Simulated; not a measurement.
# ReO6Y2N, r2SCAN: a self-consistent calculation at fixed positions

Program: an electronic-structure code (development build), plane waves with its own PAW datasets. The cell is a known structure type with other elements put in, at an estimated volume. It was generated, and needn't be a real material.

## Input

Lengths are in Å, energies in eV and positions fractional. Keys for the starting density, mixing and convergence are left out.

```yaml
crystal:
  lattice:
    - [0.0, 5.35526758, 0.0]
    - [5.35526758, 0.0, 0.0]
    - [2.67763329, 2.67763329, -3.84247748]
  atoms:
    - { symbol: Re, position: [0.5, 0.5, 0.0] }
    - { symbol: O, position: [0.257, 0.257, 0.486] }
    - { symbol: O, position: [0.743, 0.743, 0.514] }
    - { symbol: O, position: [0.2238, 0.2934, 0.0] }
    - { symbol: O, position: [0.2934, 0.7762, 0.0] }
    - { symbol: O, position: [0.7762, 0.7066, 0.0] }
    - { symbol: O, position: [0.7066, 0.2238, 0.0] }
    - { symbol: "Y", position: [0.75, 0.25, 0.5] }
    - { symbol: "Y", position: [0.25, 0.75, 0.5] }
    - { symbol: "N", position: [0.0, 0.0, 0.0] }
kpoints:
  mp_grid: { grid: [4, 4, 5], shift: [0.0, 0.0, 0.0] }
magnetization:
  spin_polarized: false
scf:
  occupations: { method: fermi_dirac }
  lower_state_search: "off"
hamiltonian:
  pseudopotentials: { kind: paw }
  xc: r2scan
basis:
  ecutwfc: 500
```

## Result

- Free energy: -22393.7255 eV per cell, -2239.3725 eV per atom (its zero depends on the PAW datasets)
- Energy extrapolated to zero smearing: -22393.6215 eV per cell
- Valence electrons: 78
- k-points at the start of the run: 42
- Spin: not polarised

Electrons near each atom are the smooth valence density's integral over a sphere (radii in Å: Re 1.40, O 0.95, Y 1.40, N 1.02). The spheres may overlap, only waves up to 11 Å⁻¹ are summed, and the values aren't ionic charges.

| Atom | Electrons |
|---|---|
| Re 1 | 15.71 |
| O 2 | 5.78 |
| O 3 | 5.78 |
| O 4 | 5.80 |
| O 5 | 5.80 |
| O 6 | 5.80 |
| O 7 | 5.80 |
| Y 8 | 8.63 |
| Y 9 | 8.63 |
| N 10 | 4.28 |

Long-wave Fourier components of the smooth valence density, as its integral over the cell times exp(-iG·r), in electrons:

| h k l | d, Å | Re | Im |
|---|---|---|---|
| 0 1 1 | 4.394 | -8.43 | 0.00 |
| 1 0 1 | 4.394 | -8.43 | 0.00 |
| 0 1 0 | 4.394 | -8.43 | 0.00 |
| 1 0 0 | 4.394 | -8.43 | 0.00 |
| 0 0 1 | 3.842 | 11.0 | 0.00 |
| 1 1 1 | 3.787 | 9.94 | 0.00 |
| 1 -1 0 | 3.787 | 9.94 | 0.00 |
| 1 1 2 | 2.697 | 10.1 | 0.00 |
| 1 -1 1 | 2.697 | 10.1 | 0.00 |
| 1 -1 -1 | 2.697 | 10.1 | 0.00 |
| 1 1 0 | 2.697 | 10.1 | 0.00 |
| 0 2 1 | 2.678 | 12.5 | 0.00 |
| 2 0 1 | 2.678 | 12.5 | 0.00 |
| 0 1 2 | 2.311 | -3.30 | 0.00 |

This state isn't known to be the ground state.
